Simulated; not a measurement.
# CoRb2, PBEsol: a self-consistent calculation at fixed positions

Program: an electronic-structure code (development build), plane waves with its own PAW datasets. The cell is a known structure type with other elements put in, at an estimated volume. It was generated, and needn't be a real material.

## Input

Lengths are in Å, energies in eV and positions fractional. Keys for the starting density, mixing and convergence are left out.

```yaml
crystal:
  lattice:
    - [4.20500925, 0.0, 0.0]
    - [-2.10250513, 3.64164931, 0.0]
    - [0.0, 0.0, 6.89378948]
  atoms:
    - { symbol: Co, position: [0.0, 0.0, 0.0] }
    - { symbol: Rb, position: [0.33333, 0.66667, 0.25] }
    - { symbol: Rb, position: [0.66667, 0.33333, 0.75] }
kpoints:
  mp_grid: { grid: [5, 5, 3], shift: [0.0, 0.0, 0.0] }
magnetization:
  spin_polarized: false
scf:
  occupations: { method: fermi_dirac }
  lower_state_search: "off"
hamiltonian:
  pseudopotentials: { kind: paw }
  xc: pbesol
basis:
  ecutwfc: 420
```

## Result

- Free energy: -11522.5364 eV per cell, -3840.8455 eV per atom (its zero depends on the PAW datasets)
- Energy extrapolated to zero smearing: -11522.3776 eV per cell
- Valence electrons: 35
- k-points at the start of the run: 12
- Spin: not polarised

Electrons near each atom are the smooth valence density's integral over a sphere (radii in Å: Co 1.39, Rb 1.40). The spheres may overlap, only waves up to 11 Å⁻¹ are summed, and the values aren't ionic charges.

| Atom | Electrons |
|---|---|
| Co 1 | 16.23 |
| Rb 2 | 7.52 |
| Rb 3 | 7.52 |

Long-wave Fourier components of the smooth valence density, as its integral over the cell times exp(-iG·r), in electrons:

| h k l | d, Å | Re | Im |
|---|---|---|---|
| 0 0 1 | 6.894 | 16.2 | 0.00 |
| 0 1 0 | 3.642 | 8.71 | 0.00 |
| 1 0 0 | 3.642 | 8.71 | 0.00 |
| 1 -1 0 | 3.642 | 8.71 | 0.00 |
| 0 0 2 | 3.447 | 3.68 | 0.00 |
| 0 1 1 | 3.220 | 20.9 | 0.00 |
| 0 1 -1 | 3.220 | 5.26 | 0.00 |
| 1 0 1 | 3.220 | 5.26 | 0.00 |
| 1 0 -1 | 3.220 | 20.9 | 0.00 |
| 1 -1 1 | 3.220 | 20.9 | 0.00 |
| 1 -1 -1 | 3.220 | 5.26 | 0.00 |
| 0 1 2 | 2.503 | 14.3 | 0.00 |
| 0 1 -2 | 2.503 | 14.6 | 0.00 |
| 1 0 2 | 2.503 | 14.6 | 0.00 |

This state isn't known to be the ground state.
